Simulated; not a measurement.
# AgRu2B2, PBE: a self-consistent calculation at fixed positions

Program: an electronic-structure code (development build), plane waves with its own PAW datasets. The cell is a known structure type with other elements put in, at an estimated volume. It was generated, and needn't be a real material.

## Input

Lengths are in Å, energies in eV and positions fractional. Keys for the starting density, mixing and convergence are left out.

```yaml
crystal:
  lattice:
    - [0.0, 3.770217, 0.0]
    - [3.770217, 0.0, 0.0]
    - [1.885109, 1.885109, -4.294543]
  atoms:
    - { symbol: Ag, position: [0.0, 0.0, 0.0] }
    - { symbol: Ru, position: [0.75, 0.25, 0.5] }
    - { symbol: Ru, position: [0.25, 0.75, 0.5] }
    - { symbol: B, position: [0.278, 0.278, 0.444] }
    - { symbol: B, position: [0.722, 0.722, 0.556] }
kpoints:
  mp_grid: { grid: [5, 5, 4], shift: [0.0, 0.0, 0.0] }
magnetization:
  spin_polarized: false
scf:
  occupations: { method: gaussian, width: 0.2724 }
  lower_state_search: "off"
hamiltonian:
  pseudopotentials: { kind: paw }
  xc: pbe
basis:
  ecutwfc: 420
```

## Result

- Free energy: -19655.7303 eV per cell, -3931.1461 eV per atom (its zero depends on the PAW datasets)
- Energy extrapolated to zero smearing: -19655.6577 eV per cell
- Valence electrons: 57
- k-points at the start of the run: 33
- Spin: not polarised

Electrons near each atom are the smooth valence density's integral over a sphere (radii in Å: Ag 1.40, Ru 1.40, B 1.15). The spheres may overlap, only waves up to 11 Å⁻¹ are summed, and the values aren't ionic charges.

| Atom | Electrons |
|---|---|
| Ag 1 | 18.18 |
| Ru 2 | 16.38 |
| Ru 3 | 16.38 |
| B 4 | 4.08 |
| B 5 | 4.08 |

Long-wave Fourier components of the smooth valence density, as its integral over the cell times exp(-iG·r), in electrons:

| h k l | d, Å | Re | Im |
|---|---|---|---|
| 0 0 1 | 4.295 | -13.2 | 0.00 |
| 0 1 1 | 3.452 | 13.2 | 0.00 |
| 1 0 1 | 3.452 | 13.2 | 0.00 |
| 0 1 0 | 3.452 | 13.2 | 0.00 |
| 1 0 0 | 3.452 | 13.2 | 0.00 |
| 1 1 1 | 2.666 | -3.44 | 0.00 |
| 1 -1 0 | 2.666 | -3.44 | 0.00 |
| 0 1 2 | 2.280 | 10.6 | 0.00 |
| 0 1 -1 | 2.280 | 10.6 | 0.00 |
| 1 0 2 | 2.280 | 10.6 | 0.00 |
| 1 0 -1 | 2.280 | 10.6 | 0.00 |
| 1 1 0 | 2.265 | 22.3 | 0.00 |
| 1 1 2 | 2.265 | 22.3 | 0.00 |
| 1 -1 1 | 2.265 | 22.3 | 0.00 |

This state isn't known to be the ground state.
